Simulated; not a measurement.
# Ir3ScB, a composed functional: a self-consistent calculation at fixed positions

Program: an electronic-structure code (development build), plane waves with its own PAW datasets. The cell is disordered. It was generated, and needn't be a real material.

## Input

Lengths are in Å, energies in eV and positions fractional. Keys for the starting density, mixing and convergence are left out.

```yaml
crystal:
  lattice:
    - [5.084153, 0.114663, 0.068589]
    - [-0.146607, 3.343372, -0.183099]
    - [-0.092036, 0.431302, 3.843715]
  atoms:
    - { symbol: Ir, position: [0.123806, 0.415388, 0.614229] }
    - { symbol: Ir, position: [0.425292, 0.924243, 0.746606] }
    - { symbol: Ir, position: [0.830704, 0.902369, 0.477815] }
    - { symbol: Sc, position: [0.516404, 0.404571, 0.217705] }
    - { symbol: B, position: [0.002653, 0.292162, 0.113585] }
kpoints:
  mp_grid: { grid: [4, 5, 5], shift: [0.5, 0.5, 0.5] }
magnetization:
  spin_polarized: false
scf:
  occupations: { method: fermi_dirac, width: 0.0157 }
  lower_state_search: "off"
hamiltonian:
  pseudopotentials: { kind: paw }
  xc: { exchange: b88, correlation: lda }
basis:
  ecutwfc: 420
```

## Result

- Free energy: -38511.6362 eV per cell, -7702.3272 eV per atom (its zero depends on the PAW datasets)
- Energy extrapolated to zero smearing: -38511.6345 eV per cell
- Valence electrons: 65
- k-points at the start of the run: 50
- Spin: not polarised

Electrons near each atom are the smooth valence density's integral over a sphere (radii in Å: Ir 1.40, Sc 1.40, B 1.15). The spheres may overlap, only waves up to 11 Å⁻¹ are summed, and the values aren't ionic charges.

| Atom | Electrons |
|---|---|
| Ir 1 | 17.28 |
| Ir 2 | 16.89 |
| Ir 3 | 16.96 |
| Sc 4 | 10.45 |
| B 5 | 3.18 |

Long-wave Fourier components of the smooth valence density, as its integral over the cell times exp(-iG·r), in electrons:

| h k l | d, Å | Re | Im |
|---|---|---|---|
| 1 0 0 | 5.085 | -2.28 | -3.02 |
| 0 0 1 | 3.862 | -18.5 | 9.65 |
| 0 1 0 | 3.345 | 3.19 | 0.30 |
| 1 0 -1 | 3.085 | -21.8 | -3.63 |
| 1 0 1 | 3.066 | 0.89 | -2.82 |
| 1 -1 0 | 2.823 | 0.95 | 10.6 |
| 1 1 0 | 2.767 | -10.4 | 5.66 |
| 0 1 1 | 2.604 | -6.90 | 3.44 |
| 2 0 0 | 2.542 | 7.09 | 4.34 |
| 0 1 -1 | 2.459 | 1.37 | -8.94 |
| 1 -1 -1 | 2.338 | 2.51 | 4.67 |
| 1 1 1 | 2.298 | 14.3 | -21.2 |
| 1 -1 1 | 2.224 | -10.5 | -20.4 |
| 1 1 -1 | 2.204 | -0.76 | 4.24 |

This state isn't known to be the ground state.
